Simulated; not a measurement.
# K4FBr2, a composed functional: a self-consistent calculation at fixed positions

Program: an electronic-structure code (development build), plane waves with its own PAW datasets. The cell is a known structure type with other elements put in, then strained and with its atoms displaced. It was generated, and needn't be a real material.

## Input

Lengths are in Å, energies in eV and positions fractional. Keys for the starting density, mixing and convergence are left out.

```yaml
crystal:
  lattice:
    - [0.009484, 5.468326, -0.119383]
    - [5.104319, 0.009484, 0.008157]
    - [2.5438, 2.930649, -8.302261]
  atoms:
    - { symbol: K, position: [0.482048, 0.010997, 0.018163] }
    - { symbol: K, position: [0.000485, 0.502405, 0.993669] }
    - { symbol: K, position: [0.146562, 0.141562, 0.695053] }
    - { symbol: K, position: [0.848376, 0.879163, 0.325887] }
    - { symbol: F, position: [0.993375, 0.955947, 0.006448] }
    - { symbol: Br, position: [0.340407, 0.358701, 0.273792] }
    - { symbol: Br, position: [0.652915, 0.644044, 0.719405] }
kpoints:
  mp_grid: { grid: [2, 2, 1], shift: [0, 0, 0] }
magnetization:
  spin_polarized: false
scf:
  occupations: { method: fermi_dirac }
hamiltonian:
  pseudopotentials: { kind: paw }
  xc:
    exchange: pbe
    correlation: pbe
    exx: { coeff: 0.31, omega: 0.173 }
basis:
  ecutwfc: 420
```

## Result

The hybrid ran on the mesh above. Its free energy and density were then corrected to a 4×4×3 mesh, by adding the change that a PBE run showed between the two meshes.

- Free energy: -12543.2826 eV per cell, -1791.8975 eV per atom (its zero depends on the PAW datasets)
- Valence electrons: 57
- k-points at the start of the run: 4
- Spin: not polarised

Electrons near each atom are the smooth valence density's integral over a sphere (radii in Å: K 1.40, F 0.96, Br 1.40). The spheres may overlap, only waves up to 11 Å⁻¹ are summed, and the values aren't ionic charges.

| Atom | Electrons |
|---|---|
| K 1 | 7.84 |
| K 2 | 7.88 |
| K 3 | 7.83 |
| K 4 | 7.82 |
| F 5 | 6.75 |
| Br 6 | 6.09 |
| Br 7 | 6.08 |

Long-wave Fourier components of the smooth valence density, as its integral over the cell times exp(-iG·r), in electrons:

| h k l | d, Å | Re | Im |
|---|---|---|---|
| 0 0 1 | 8.241 | 14.3 | -0.49 |
| 1 0 1 | 5.258 | 5.92 | -0.41 |
| 1 0 0 | 5.118 | 9.03 | -0.53 |
| 0 1 0 | 4.880 | 9.08 | 0.89 |
| 0 1 1 | 4.871 | 4.86 | -0.68 |
| 0 0 2 | 4.120 | 1.81 | -0.70 |
| 1 0 2 | 3.965 | 1.03 | 2.79 |
| 1 0 -1 | 3.790 | 2.18 | -2.06 |
| 0 1 -1 | 3.745 | 1.74 | 2.30 |
| 1 1 1 | 3.737 | 13.5 | 0.93 |
| 0 1 2 | 3.733 | 0.98 | 1.65 |
| 1 -1 0 | 3.723 | 14.0 | -1.40 |
| 1 1 2 | 3.440 | -12.0 | 3.27 |
| 1 -1 1 | 3.436 | -9.35 | -2.39 |

This state isn't known to be the ground state.
